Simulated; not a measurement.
# BaNb2Li2Ge2, a composed functional: a self-consistent calculation at fixed positions

Program: an electronic-structure code (development build), plane waves with its own PAW datasets. The cell is a known structure type with other elements put in, at an estimated volume. It was generated, and needn't be a real material.

## Input

Lengths are in Å, energies in eV and positions fractional. Keys for the starting density, mixing and convergence are left out.

```yaml
crystal:
  lattice:
    - [4.648366, 0.0, 0.0]
    - [-2.324183, 4.025604, 0.0]
    - [0.0, -2.683733, 8.791567]
  atoms:
    - { symbol: Ba, position: [0.0, 0.0, 0.0] }
    - { symbol: Nb, position: [0.86435, 0.7287, 0.59305] }
    - { symbol: Nb, position: [0.13565, 0.2713, 0.40695] }
    - { symbol: Li, position: [0.4296, 0.8592, 0.2888] }
    - { symbol: Li, position: [0.5704, 0.1408, 0.7112] }
    - { symbol: Ge, position: [0.75706, 0.51412, 0.27118] }
    - { symbol: Ge, position: [0.24294, 0.48588, 0.72882] }
kpoints:
  mp_grid: { grid: [5, 5, 2], shift: [0.0, 0.5, 0.5] }
magnetization:
  spin_polarized: false
scf:
  occupations: { method: gaussian, width: 0.0342 }
  lower_state_search: "off"
hamiltonian:
  pseudopotentials: { kind: paw }
  xc: { exchange: { b88: 0.48, slater: 0.52 }, correlation: lyp }
basis:
  ecutwfc: 420
```

## Result

- Free energy: -23672.3640 eV per cell, -3381.7663 eV per atom (its zero depends on the PAW datasets)
- Energy extrapolated to zero smearing: -23672.3625 eV per cell
- Valence electrons: 70
- k-points at the start of the run: 15
- Spin: not polarised

Electrons near each atom are the smooth valence density's integral over a sphere (radii in Å: Ba 1.40, Nb 1.40, Li 1.40, Ge 1.40). The spheres may overlap, only waves up to 11 Å⁻¹ are summed, and the values aren't ionic charges.

| Atom | Electrons |
|---|---|
| Ba 1 | 7.36 |
| Nb 2 | 11.09 |
| Nb 3 | 11.09 |
| Li 4 | 2.84 |
| Li 5 | 2.84 |
| Ge 6 | 12.98 |
| Ge 7 | 12.98 |

Long-wave Fourier components of the smooth valence density, as its integral over the cell times exp(-iG·r), in electrons:

| h k l | d, Å | Re | Im |
|---|---|---|---|
| 0 0 1 | 8.792 | -16.3 | 0.00 |
| 0 0 2 | 4.396 | -13.5 | 0.00 |
| 0 1 -1 | 3.979 | 13.8 | 0.00 |
| 1 0 0 | 3.979 | 13.8 | 0.00 |
| 1 -1 0 | 3.979 | 13.8 | 0.00 |
| 1 0 -1 | 3.850 | -16.6 | 0.00 |
| 1 -1 1 | 3.850 | -16.6 | 0.00 |
| 0 1 0 | 3.850 | -16.6 | 0.00 |
| 0 1 -2 | 3.436 | 9.27 | 0.00 |
| 1 0 1 | 3.436 | 9.27 | 0.00 |
| 1 -1 -1 | 3.436 | 9.27 | 0.00 |
| 1 0 -2 | 3.200 | 4.23 | 0.00 |
| 1 -1 2 | 3.200 | 4.23 | 0.00 |
| 0 1 1 | 3.200 | 4.24 | 0.00 |

This state isn't known to be the ground state.
